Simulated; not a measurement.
# FeF6Cs2Na, PBE: a self-consistent calculation at fixed positions

Program: an electronic-structure code (development build), plane waves with its own PAW datasets. The cell is a known structure type with other elements put in, then strained and with its atoms displaced. It was generated, and needn't be a real material.

## Input

Lengths are in Å, energies in eV and positions fractional. Keys for the starting density, mixing and convergence are left out.

```yaml
crystal:
  lattice:
    - [-0.007344, 3.948936, 4.212625]
    - [4.333326, -0.078513, 4.283794]
    - [4.364566, 4.051346, -0.109753]
  atoms:
    - { symbol: Fe, position: [0.024719, 0.99068, 0.985612] }
    - { symbol: F, position: [0.775265, 0.226084, 0.232576] }
    - { symbol: F, position: [0.231363, 0.794325, 0.206613] }
    - { symbol: F, position: [0.20474, 0.784953, 0.79652] }
    - { symbol: F, position: [0.780753, 0.235219, 0.760266] }
    - { symbol: F, position: [0.21776, 0.234662, 0.799215] }
    - { symbol: F, position: [0.75375, 0.759402, 0.278825] }
    - { symbol: Cs, position: [0.250182, 0.264267, 0.2544] }
    - { symbol: Cs, position: [0.778806, 0.737234, 0.749415] }
    - { symbol: Na, position: [0.492437, 0.493322, 0.490223] }
kpoints:
  mp_grid: { grid: [4, 4, 4], shift: [0.5, 0.5, 0.5] }
magnetization:
  spin_polarized: false
scf:
  occupations: { method: fermi_dirac }
  lower_state_search: "off"
hamiltonian:
  pseudopotentials: { kind: paw }
  xc: pbe
basis:
  ecutwfc: 420
```

## Result

- Free energy: -22165.4047 eV per cell, -2216.5405 eV per atom (its zero depends on the PAW datasets)
- Energy extrapolated to zero smearing: -22165.2742 eV per cell
- Valence electrons: 85
- k-points at the start of the run: 32
- Spin: not polarised

Electrons near each atom are the smooth valence density's integral over a sphere (radii in Å: Fe 1.40, F 0.96, Cs 1.40, Na 1.40). The spheres may overlap, only waves up to 11 Å⁻¹ are summed, and the values aren't ionic charges.

| Atom | Electrons |
|---|---|
| Fe 1 | 17.10 |
| F 2 | 6.69 |
| F 3 | 6.78 |
| F 4 | 6.78 |
| F 5 | 6.72 |
| F 6 | 6.71 |
| F 7 | 6.67 |
| Cs 8 | 6.75 |
| Cs 9 | 6.75 |
| Na 10 | 8.41 |

Long-wave Fourier components of the smooth valence density, as the integral over the cell of the density times exp(-iG·r), in electrons:

| h k l | d, Å | Re | Im |
|---|---|---|---|
| 0 0 1 | 4.974 | 11.2 | 0.45 |
| 0 1 0 | 4.927 | 10.7 | 0.12 |
| 1 0 0 | 4.809 | 13.0 | -2.13 |
| 1 1 1 | 4.801 | 11.6 | -1.65 |
| 0 1 1 | 4.352 | 23.5 | 1.69 |
| 1 1 0 | 4.300 | 23.0 | -2.26 |
| 1 0 1 | 4.037 | 23.5 | -2.11 |
| 1 0 -1 | 3.072 | 14.6 | -10.1 |
| 1 2 1 | 3.046 | 13.8 | 2.17 |
| 0 1 -1 | 3.009 | 14.2 | -0.67 |
| 1 1 2 | 2.968 | 13.1 | -1.66 |
| 1 -1 0 | 2.952 | 13.8 | -3.60 |
| 2 1 1 | 2.881 | 12.6 | -0.44 |
| 0 1 2 | 2.624 | 0.86 | 2.60 |

This state isn't known to be the ground state. Spin polarisation was switched off, and a magnetic state may lie much lower.
